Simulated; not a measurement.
# Tl2YIF4, PBE: a self-consistent calculation at fixed positions

Program: an electronic-structure code (development build), plane waves with its own PAW datasets. The cell is a known structure type with other elements put in, at an estimated volume. It was generated, and needn't be a real material.

## Input

Lengths are in Å, energies in eV and positions fractional. Keys for the starting density, mixing and convergence are left out.

```yaml
crystal:
  lattice:
    - [3.950723, 0.0, 0.0]
    - [0.0, 3.950723, 0.0]
    - [0.0, 0.0, 9.681942]
  atoms:
    - { symbol: Tl, position: [0.5, 0.5, 0.7414] }
    - { symbol: Tl, position: [0.5, 0.5, 0.2586] }
    - { symbol: "Y", position: [0.0, 0.0, 0.0] }
    - { symbol: I, position: [0.0, 0.0, 0.5] }
    - { symbol: F, position: [0.5, 0.0, 0.858] }
    - { symbol: F, position: [0.0, 0.5, 0.858] }
    - { symbol: F, position: [0.5, 0.0, 0.142] }
    - { symbol: F, position: [0.0, 0.5, 0.142] }
kpoints:
  mp_grid: { grid: [5, 5, 2], shift: [0.0, 0.0, 0.5] }
magnetization:
  spin_polarized: false
scf:
  occupations: { method: fermi_dirac }
  lower_state_search: "off"
hamiltonian:
  pseudopotentials: { kind: paw }
  xc: pbe
basis:
  ecutwfc: 420
```

## Result

- Free energy: -37488.4259 eV per cell, -4686.0532 eV per atom (its zero depends on the PAW datasets)
- Energy extrapolated to zero smearing: -37488.4071 eV per cell
- Valence electrons: 82
- k-points at the start of the run: 6
- Spin: not polarised

Electrons near each atom are the smooth valence density's integral over a sphere (radii in Å: Tl 1.40, Y 1.40, I 1.40, F 0.96). The spheres may overlap, only waves up to 11 Å⁻¹ are summed, and the values aren't ionic charges.

| Atom | Electrons |
|---|---|
| Tl 1 | 11.40 |
| Tl 2 | 11.40 |
| Y 3 | 8.68 |
| I 4 | 15.09 |
| F 5 | 6.75 |
| F 6 | 6.75 |
| F 7 | 6.75 |
| F 8 | 6.75 |

Long-wave Fourier components of the smooth valence density, as its integral over the cell times exp(-iG·r), in electrons:

| h k l | d, Å | Re | Im |
|---|---|---|---|
| 0 0 1 | 9.682 | 9.47 | 0.00 |
| 0 0 2 | 4.841 | -3.68 | 0.00 |
| 0 1 0 | 3.951 | 1.36 | 0.00 |
| 1 0 0 | 3.951 | 1.36 | 0.00 |
| 0 1 1 | 3.658 | -4.62 | 0.00 |
| 0 1 -1 | 3.658 | -4.62 | 0.00 |
| 1 0 1 | 3.658 | -4.62 | 0.00 |
| 1 0 -1 | 3.658 | -4.62 | 0.00 |
| 0 0 3 | 3.227 | -22.8 | 0.00 |
| 0 1 2 | 3.061 | 29.8 | 0.00 |
| 0 1 -2 | 3.061 | 29.8 | 0.00 |
| 1 0 2 | 3.061 | 29.8 | 0.00 |
| 1 0 -2 | 3.061 | 29.8 | 0.00 |
| 1 1 0 | 2.794 | 6.00 | 0.00 |

This state isn't known to be the ground state.
